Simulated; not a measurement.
# PClSe3Cu3, PBE: a self-consistent calculation at fixed positions

Program: an electronic-structure code (development build), plane waves with its own PAW datasets. The cell is a known structure type with other elements put in, then strained and with its atoms displaced. It was generated, and needn't be a real material.

## Input

Lengths are in Å, energies in eV and positions fractional. Keys for the starting density, mixing and convergence are left out.

```yaml
crystal:
  lattice:
    - [3.610058, 2.103663, 3.49233]
    - [-3.550004, 2.105272, 3.427592]
    - [0.03142, -4.270386, 3.497625]
  atoms:
    - { symbol: P, position: [0.28815, 0.212438, 0.253363] }
    - { symbol: Cl, position: [0.572563, 0.570593, 0.573391] }
    - { symbol: Se, position: [0.957043, 0.453019, 0.041106] }
    - { symbol: Se, position: [0.939855, 0.973522, 0.473546] }
    - { symbol: Se, position: [0.488993, 0.995237, 0.94948] }
    - { symbol: Cu, position: [0.76084, 0.176944, 0.790604] }
    - { symbol: Cu, position: [0.7796, 0.753614, 0.198535] }
    - { symbol: Cu, position: [0.173569, 0.797848, 0.793533] }
kpoints:
  mp_grid: { grid: [4, 4, 4], shift: [0.5, 0.0, 0.0] }
magnetization:
  spin_polarized: false
scf:
  occupations: { method: fermi_dirac }
  lower_state_search: "off"
hamiltonian:
  pseudopotentials: { kind: paw }
  xc: pbe
basis:
  ecutwfc: 420
```

## Result

- Free energy: -38116.9358 eV per cell, -4764.6170 eV per atom (its zero depends on the PAW datasets)
- Energy extrapolated to zero smearing: -38116.8632 eV per cell
- Valence electrons: 117
- k-points at the start of the run: 32
- Spin: not polarised

Electrons near each atom are the smooth valence density's integral over a sphere (radii in Å: P 1.39, Cl 1.28, Se 1.40, Cu 1.40). The spheres may overlap, only waves up to 11 Å⁻¹ are summed, and the values aren't ionic charges.

| Atom | Electrons |
|---|---|
| P 1 | 4.35 |
| Cl 2 | 6.23 |
| Se 3 | 15.43 |
| Se 4 | 15.18 |
| Se 5 | 15.72 |
| Cu 6 | 19.25 |
| Cu 7 | 19.16 |
| Cu 8 | 18.50 |

Long-wave Fourier components of the smooth valence density, as its integral over the cell times exp(-iG·r), in electrons:

| h k l | d, Å | Re | Im |
|---|---|---|---|
| 0 0 1 | 5.466 | 22.3 | 14.4 |
| 1 0 0 | 5.377 | 18.9 | 25.8 |
| 0 1 0 | 5.305 | 23.1 | 15.9 |
| 1 0 1 | 4.042 | 6.95 | -3.55 |
| 1 1 0 | 4.010 | 2.88 | 7.28 |
| 0 1 1 | 3.980 | 5.35 | 12.3 |
| 0 1 -1 | 3.655 | -15.0 | -14.5 |
| 1 0 -1 | 3.654 | -16.1 | 5.90 |
| 1 -1 0 | 3.580 | -15.0 | -4.50 |
| 1 1 1 | 3.472 | -34.3 | 36.1 |
| 1 1 -1 | 3.038 | -23.7 | -47.3 |
| 1 -1 1 | 3.008 | -35.6 | -42.0 |
| 1 -1 -1 | 2.982 | -36.0 | 33.9 |
| 0 0 2 | 2.733 | -7.85 | 7.63 |

This state isn't known to be the ground state.
